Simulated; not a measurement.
# LuSb, a composed functional: a self-consistent calculation at fixed positions

Program: an electronic-structure code (development build), plane waves with its own PAW datasets. The cell is a known structure type with other elements put in, at an estimated volume. It was generated, and needn't be a real material.

## Input

Lengths are in Å, energies in eV and positions fractional. Keys for the starting density, mixing and convergence are left out.

```yaml
crystal:
  lattice:
    - [0.0, 3.086995, 3.086995]
    - [3.086995, 0.0, 3.086995]
    - [3.086995, 3.086995, 0.0]
  atoms:
    - { symbol: Lu, position: [0.0, 0.0, 0.0] }
    - { symbol: Sb, position: [0.5, 0.5, 0.5] }
kpoints:
  mp_grid: { grid: [5, 5, 5], shift: [0.0, 0.0, 0.0] }
magnetization:
  spin_polarized: false
scf:
  occupations: { method: fermi_dirac }
  lower_state_search: "off"
hamiltonian:
  pseudopotentials: { kind: paw }
  xc: { exchange: r2scan, correlation: pbe }
basis:
  ecutwfc: 500
```

## Result

- Free energy: -21242.7319 eV per cell, -10621.3660 eV per atom (its zero depends on the PAW datasets)
- Energy extrapolated to zero smearing: -21242.7284 eV per cell
- Valence electrons: 40
- k-points at the start of the run: 10
- Spin: not polarised

Electrons near each atom are the smooth valence density's integral over a sphere (radii in Å: Lu 1.40, Sb 1.40). The spheres may overlap, only waves up to 11 Å⁻¹ are summed, and the values aren't ionic charges.

| Atom | Electrons |
|---|---|
| Lu 1 | 22.72 |
| Sb 2 | 13.33 |

Long-wave Fourier components of the smooth valence density, as its integral over the cell times exp(-iG·r), in electrons:

| h k l | d, Å | Re | Im |
|---|---|---|---|
| 0 1 0 | 3.565 | 8.49 | 0.00 |
| 1 0 0 | 3.565 | 8.49 | 0.00 |
| 0 0 1 | 3.565 | 8.49 | 0.00 |
| 1 1 1 | 3.565 | 8.49 | 0.00 |
| 0 1 1 | 3.087 | 26.5 | 0.00 |
| 1 0 1 | 3.087 | 26.5 | 0.00 |
| 1 1 0 | 3.087 | 26.5 | 0.00 |
| 1 -1 0 | 2.183 | 20.1 | 0.00 |
| 0 1 -1 | 2.183 | 20.1 | 0.00 |
| 1 0 -1 | 2.183 | 20.1 | 0.00 |
| 1 2 1 | 2.183 | 20.1 | 0.00 |
| 2 1 1 | 2.183 | 20.1 | 0.00 |
| 1 1 2 | 2.183 | 20.1 | 0.00 |
| 0 2 1 | 1.861 | 6.42 | 0.00 |

This state isn't known to be the ground state.
